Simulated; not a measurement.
# Y4Sn2S10, r2SCAN: a self-consistent calculation at fixed positions

Program: an electronic-structure code (development build), plane waves with its own PAW datasets. The cell is a known structure type with other elements put in, then strained and with its atoms displaced. It was generated, and needn't be a real material.

## Input

Lengths are in Å, energies in eV and positions fractional. Keys for the starting density, mixing and convergence are left out.

```yaml
crystal:
  lattice:
    - [7.547196, -0.052591, 0.066447]
    - [-0.076781, 11.40244, 0.178331]
    - [0.032839, 0.060366, 3.830022]
  atoms:
    - { symbol: "Y", position: [0.461882, 0.173244, 0.501775] }
    - { symbol: "Y", position: [0.535236, 0.823056, 0.494273] }
    - { symbol: "Y", position: [0.961379, 0.333338, 0.498823] }
    - { symbol: "Y", position: [0.03441, 0.667653, 0.497026] }
    - { symbol: Sn, position: [0.99998, 0.007192, 0.003218] }
    - { symbol: Sn, position: [0.496077, 0.498379, 0.997606] }
    - { symbol: S, position: [0.839884, 0.085671, 0.497674] }
    - { symbol: S, position: [0.174076, 0.910448, 0.495276] }
    - { symbol: S, position: [0.336573, 0.406129, 0.476555] }
    - { symbol: S, position: [0.67769, 0.589397, 0.497247] }
    - { symbol: S, position: [0.172927, 0.192611, 0.990817] }
    - { symbol: S, position: [0.828064, 0.809057, 0.014336] }
    - { symbol: S, position: [0.671433, 0.306796, 0.012947] }
    - { symbol: S, position: [0.327112, 0.699051, 0.984708] }
    - { symbol: S, position: [0.487314, 0.001422, 0.00457] }
    - { symbol: S, position: [0.009806, 0.497172, 0.010844] }
kpoints:
  mp_grid: { grid: [3, 2, 5], shift: [0.5, 0.0, 0.0] }
magnetization:
  spin_polarized: false
scf:
  occupations: { method: gaussian, width: 0.0449 }
  lower_state_search: "off"
hamiltonian:
  pseudopotentials: { kind: paw }
  xc: r2scan
basis:
  ecutwfc: 500
```

## Result

- Free energy: -36600.3561 eV per cell, -2287.5223 eV per atom (its zero depends on the PAW datasets)
- Energy extrapolated to zero smearing: -36600.3561 eV per cell
- Valence electrons: 132
- k-points at the start of the run: 16
- Spin: not polarised

Electrons near each atom are the smooth valence density's integral over a sphere (radii in Å: Y 1.40, Sn 1.40, S 1.32). The spheres may overlap, only waves up to 11 Å⁻¹ are summed, and the values aren't ionic charges.

| Atom | Electrons |
|---|---|
| Y 1 | 8.75 |
| Y 2 | 8.74 |
| Y 3 | 8.75 |
| Y 4 | 8.74 |
| Sn 5 | 12.32 |
| Sn 6 | 12.26 |
| S 7 | 5.48 |
| S 8 | 5.40 |
| S 9 | 5.48 |
| S 10 | 5.42 |
| S 11 | 5.44 |
| S 12 | 5.40 |
| S 13 | 5.43 |
| S 14 | 5.41 |
| S 15 | 5.45 |
| S 16 | 5.52 |

Long-wave Fourier components of the smooth valence density, as its integral over the cell times exp(-iG·r), in electrons:

| h k l | d, Å | Re | Im |
|---|---|---|---|
| 0 1 0 | 11.397 | -0.41 | -0.70 |
| 1 0 0 | 7.546 | 0.19 | -1.02 |
| 1 -1 0 | 6.333 | 9.23 | -0.21 |
| 1 1 0 | 6.251 | 8.63 | -0.90 |
| 0 2 0 | 5.699 | 7.98 | -0.30 |
| 1 -2 0 | 4.579 | 3.59 | 1.05 |
| 1 2 0 | 4.517 | -0.40 | -1.75 |
| 0 0 1 | 3.828 | 0.48 | -1.60 |
| 0 3 0 | 3.799 | 0.32 | -2.67 |
| 2 0 0 | 3.773 | 34.0 | 1.74 |
| 0 1 1 | 3.664 | 0.57 | -0.57 |
| 2 -1 0 | 3.597 | -5.58 | 1.61 |
| 0 1 -1 | 3.595 | 0.61 | -0.81 |
| 2 1 0 | 3.567 | 4.68 | -0.20 |

This state isn't known to be the ground state.
